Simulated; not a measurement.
# In2ZnTe4, PBE: a self-consistent calculation at fixed positions

Program: an electronic-structure code (development build), plane waves with its own PAW datasets. The cell is strained, with displaced atoms. It was generated, and needn't be a real material.

## Input

Lengths are in Å, energies in eV and positions fractional. Keys for the starting density, mixing and convergence are left out.

```yaml
crystal:
  lattice:
    - [0.022474, 6.246306, 0.010733]
    - [6.111167, 0.022474, 0.047126]
    - [3.01971, 3.12366, -6.327049]
  atoms:
    - { symbol: In, position: [0.526966, 0.503755, 0.026246] }
    - { symbol: In, position: [0.766006, 0.265567, 0.519589] }
    - { symbol: Zn, position: [0.9967, 0.999641, 0.975535] }
    - { symbol: Te, position: [0.347867, 0.29282, 0.763962] }
    - { symbol: Te, position: [0.647808, 0.137618, 0.241195] }
    - { symbol: Te, position: [0.871744, 0.902894, 0.743596] }
    - { symbol: Te, position: [0.146741, 0.607052, 0.192591] }
kpoints:
  mp_grid: { grid: [3, 3, 3], shift: [0.5, 0.0, 0.0] }
magnetization:
  spin_polarized: false
scf:
  occupations: { method: fermi_dirac }
  lower_state_search: "off"
hamiltonian:
  pseudopotentials: { kind: paw }
  xc: pbe
basis:
  ecutwfc: 420
```

## Result

- Free energy: -42433.7809 eV per cell, -6061.9687 eV per atom (its zero depends on the PAW datasets)
- Energy extrapolated to zero smearing: -42433.7804 eV per cell
- Valence electrons: 102
- k-points at the start of the run: 14
- Spin: not polarised

Electrons near each atom are the smooth valence density's integral over a sphere (radii in Å: In 1.40, Zn 1.40, Te 1.40). The spheres may overlap, only waves up to 11 Å⁻¹ are summed, and the values aren't ionic charges.

| Atom | Electrons |
|---|---|
| In 1 | 11.70 |
| In 2 | 11.67 |
| Zn 3 | 11.47 |
| Te 4 | 14.28 |
| Te 5 | 14.22 |
| Te 6 | 14.32 |
| Te 7 | 14.32 |

Long-wave Fourier components of the smooth valence density, as its integral over the cell times exp(-iG·r), in electrons:

| h k l | d, Å | Re | Im |
|---|---|---|---|
| 0 0 1 | 6.355 | 17.0 | 2.08 |
| 1 0 0 | 5.613 | 2.66 | 11.3 |
| 1 0 1 | 5.598 | 1.29 | -7.58 |
| 0 1 0 | 5.540 | 4.46 | -17.4 |
| 0 1 1 | 5.475 | 1.15 | 23.4 |
| 1 1 1 | 4.384 | 10.7 | -2.12 |
| 1 -1 0 | 4.352 | 9.01 | 0.83 |
| 1 1 0 | 3.631 | 23.7 | 37.7 |
| 1 -1 1 | 3.605 | 26.8 | 40.0 |
| 1 1 2 | 3.587 | 34.1 | -44.3 |
| 1 -1 -1 | 3.577 | 17.7 | -40.8 |
| 1 0 -1 | 3.512 | 0.25 | -14.7 |
| 0 1 -1 | 3.507 | -4.99 | -0.25 |
| 1 0 2 | 3.501 | 1.71 | 8.53 |

This state isn't known to be the ground state.
